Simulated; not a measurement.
# Ni6S8, r2SCAN: a self-consistent calculation at fixed positions

Program: an electronic-structure code (development build), plane waves with its own PAW datasets. The cell is strained, with displaced atoms. It was generated, and needn't be a real material.

## Input

Lengths are in Å, energies in eV and positions fractional. Keys for the starting density, mixing and convergence are left out.

```yaml
crystal:
  lattice:
    - [-0.04482, 4.735977, 4.846699]
    - [4.687527, -0.001193, 4.803073]
    - [4.794276, 4.7991, -0.107943]
  atoms:
    - { symbol: Ni, position: [0.13091, 0.118098, 0.126978] }
    - { symbol: Ni, position: [0.869905, 0.883072, 0.878748] }
    - { symbol: Ni, position: [0.498451, 0.49524, 0.491796] }
    - { symbol: Ni, position: [0.027625, 0.48507, 0.50051] }
    - { symbol: Ni, position: [0.510197, 0.497274, 0.987765] }
    - { symbol: Ni, position: [0.509875, 0.992278, 0.48664] }
    - { symbol: S, position: [0.242319, 0.266534, 0.251966] }
    - { symbol: S, position: [0.261161, 0.743319, 0.746619] }
    - { symbol: S, position: [0.259997, 0.252765, 0.749241] }
    - { symbol: S, position: [0.750169, 0.253059, 0.745293] }
    - { symbol: S, position: [0.747263, 0.225369, 0.265484] }
    - { symbol: S, position: [0.742967, 0.746965, 0.748572] }
    - { symbol: S, position: [0.242466, 0.752365, 0.261131] }
    - { symbol: S, position: [0.729995, 0.777806, 0.242165] }
kpoints:
  mp_grid: { grid: [3, 4, 3], shift: [0.0, 0.0, 0.0] }
magnetization:
  spin_polarized: false
scf:
  occupations: { method: fermi_dirac, width: 0.1474 }
  lower_state_search: "off"
hamiltonian:
  pseudopotentials: { kind: paw }
  xc: r2scan
basis:
  ecutwfc: 500
```

## Result

- Free energy: -42323.3268 eV per cell, -3023.0948 eV per atom (its zero depends on the PAW datasets)
- Energy extrapolated to zero smearing: -42322.9645 eV per cell
- Valence electrons: 156
- k-points at the start of the run: 19
- Spin: not polarised

Electrons near each atom are the smooth valence density's integral over a sphere (radii in Å: Ni 1.38, S 1.32). The spheres may overlap, only waves up to 11 Å⁻¹ are summed, and the values aren't ionic charges.

| Atom | Electrons |
|---|---|
| Ni 1 | 18.39 |
| Ni 2 | 18.39 |
| Ni 3 | 17.68 |
| Ni 4 | 17.69 |
| Ni 5 | 17.62 |
| Ni 6 | 17.81 |
| S 7 | 5.46 |
| S 8 | 5.37 |
| S 9 | 5.41 |
| S 10 | 5.49 |
| S 11 | 5.41 |
| S 12 | 5.39 |
| S 13 | 5.52 |
| S 14 | 5.48 |

Long-wave Fourier components of the smooth valence density, as its integral over the cell times exp(-iG·r), in electrons:

| h k l | d, Å | Re | Im |
|---|---|---|---|
| 0 0 1 | 5.652 | -10.3 | -1.29 |
| 1 0 0 | 5.553 | -11.6 | -0.99 |
| 0 1 0 | 5.487 | -7.74 | -1.58 |
| 1 1 1 | 5.487 | 10.4 | -0.62 |
| 1 1 0 | 4.877 | 0.39 | 2.56 |
| 1 0 1 | 4.768 | -0.80 | 3.47 |
| 0 1 1 | 4.761 | 1.78 | -1.94 |
| 1 0 -1 | 3.461 | 28.9 | 2.71 |
| 0 1 -1 | 3.432 | 28.6 | 4.22 |
| 1 1 2 | 3.390 | -28.5 | 3.99 |
| 2 1 1 | 3.387 | -29.0 | -0.73 |
| 1 2 1 | 3.355 | -28.5 | 2.97 |
| 1 -1 0 | 3.348 | 28.7 | 5.75 |
| 1 1 -1 | 2.968 | 44.6 | -3.74 |

This state isn't known to be the ground state.
